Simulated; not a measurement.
# Cl7BrSbI3, a composed functional: a self-consistent calculation at fixed positions

Program: an electronic-structure code (development build), plane waves with its own PAW datasets. The cell is a crystal's, with a point defect. It was generated, and needn't be a real material.

## Input

Lengths are in Å, energies in eV and positions fractional. Keys for the starting density, mixing and convergence are left out.

```yaml
crystal:
  lattice:
    - [6.884002, -0.089656, 0.127007]
    - [0.922333, 6.974917, 0.006976]
    - [1.081654, 0.05441, 7.56731]
  atoms:
    - { symbol: Cl, position: [0.509744, 0.249028, 0.904233] }
    - { symbol: Cl, position: [0.475662, 0.735259, 0.089283] }
    - { symbol: Cl, position: [0.825755, 0.233942, 0.513326] }
    - { symbol: Cl, position: [0.175406, 0.782313, 0.526488] }
    - { symbol: Cl, position: [0.72698, 0.686505, 0.435711] }
    - { symbol: Br, position: [0.29123, 0.279754, 0.561796] }
    - { symbol: Sb, position: [0.020715, 0.491718, 0.518437] }
    - { symbol: I, position: [0.009797, 0.012889, 0.977483] }
    - { symbol: I, position: [0.646435, 0.24102, 0.155724] }
    - { symbol: I, position: [0.349402, 0.79558, 0.834829] }
    - { symbol: Cl, position: [0.084045, 0.492626, 0.217535] }
    - { symbol: Cl, position: [0.867085, 0.535705, 0.811206] }
kpoints:
  mp_grid: { grid: [3, 3, 3], shift: [0.5, 0.5, 0.0] }
magnetization:
  spin_polarized: false
scf:
  occupations: { method: methfessel_paxton, width: 0.1074 }
  lower_state_search: "off"
hamiltonian:
  pseudopotentials: { kind: paw }
  xc:
    exchange: { pbe: { weight: 1.0, kappa: 0.847, mu: 0.1146 } }
    correlation: pbe
basis:
  ecutwfc: 420
```

## Result

- Free energy: -38750.9547 eV per cell, -3229.2462 eV per atom (its zero depends on the PAW datasets)
- Energy extrapolated to zero smearing: -38750.9547 eV per cell
- Valence electrons: 122
- k-points at the start of the run: 14
- Spin: not polarised

Electrons near each atom are the smooth valence density's integral over a sphere (radii in Å: Cl 1.28, Br 1.40, Sb 1.40, I 1.40). The spheres may overlap, only waves up to 11 Å⁻¹ are summed, and the values aren't ionic charges.

| Atom | Electrons |
|---|---|
| Cl 1 | 6.21 |
| Cl 2 | 6.21 |
| Cl 3 | 6.20 |
| Cl 4 | 6.19 |
| Cl 5 | 6.19 |
| Br 6 | 6.18 |
| Sb 7 | 13.44 |
| I 8 | 15.03 |
| I 9 | 15.03 |
| I 10 | 15.06 |
| Cl 11 | 6.26 |
| Cl 12 | 6.22 |

Long-wave Fourier components of the smooth valence density, as its integral over the cell times exp(-iG·r), in electrons:

| h k l | d, Å | Re | Im |
|---|---|---|---|
| 0 0 1 | 7.546 | 8.55 | 5.40 |
| 0 1 0 | 6.986 | -7.27 | -1.64 |
| 1 0 0 | 6.752 | 10.7 | -1.43 |
| 1 0 1 | 5.479 | -0.42 | 3.51 |
| 1 1 0 | 5.162 | 14.0 | -4.65 |
| 0 1 1 | 5.147 | 11.3 | 3.79 |
| 0 1 -1 | 5.106 | 39.9 | -5.53 |
| 1 0 -1 | 4.679 | -31.3 | -1.28 |
| 1 -1 0 | 4.597 | -27.1 | -4.40 |
| 1 1 1 | 4.536 | 44.4 | -1.97 |
| 1 -1 1 | 4.117 | 10.3 | -3.14 |
| 1 1 -1 | 4.030 | 15.8 | -3.09 |
| 0 0 2 | 3.773 | 21.9 | 0.16 |
| 1 -1 -1 | 3.759 | 6.43 | -2.18 |

This state isn't known to be the ground state.
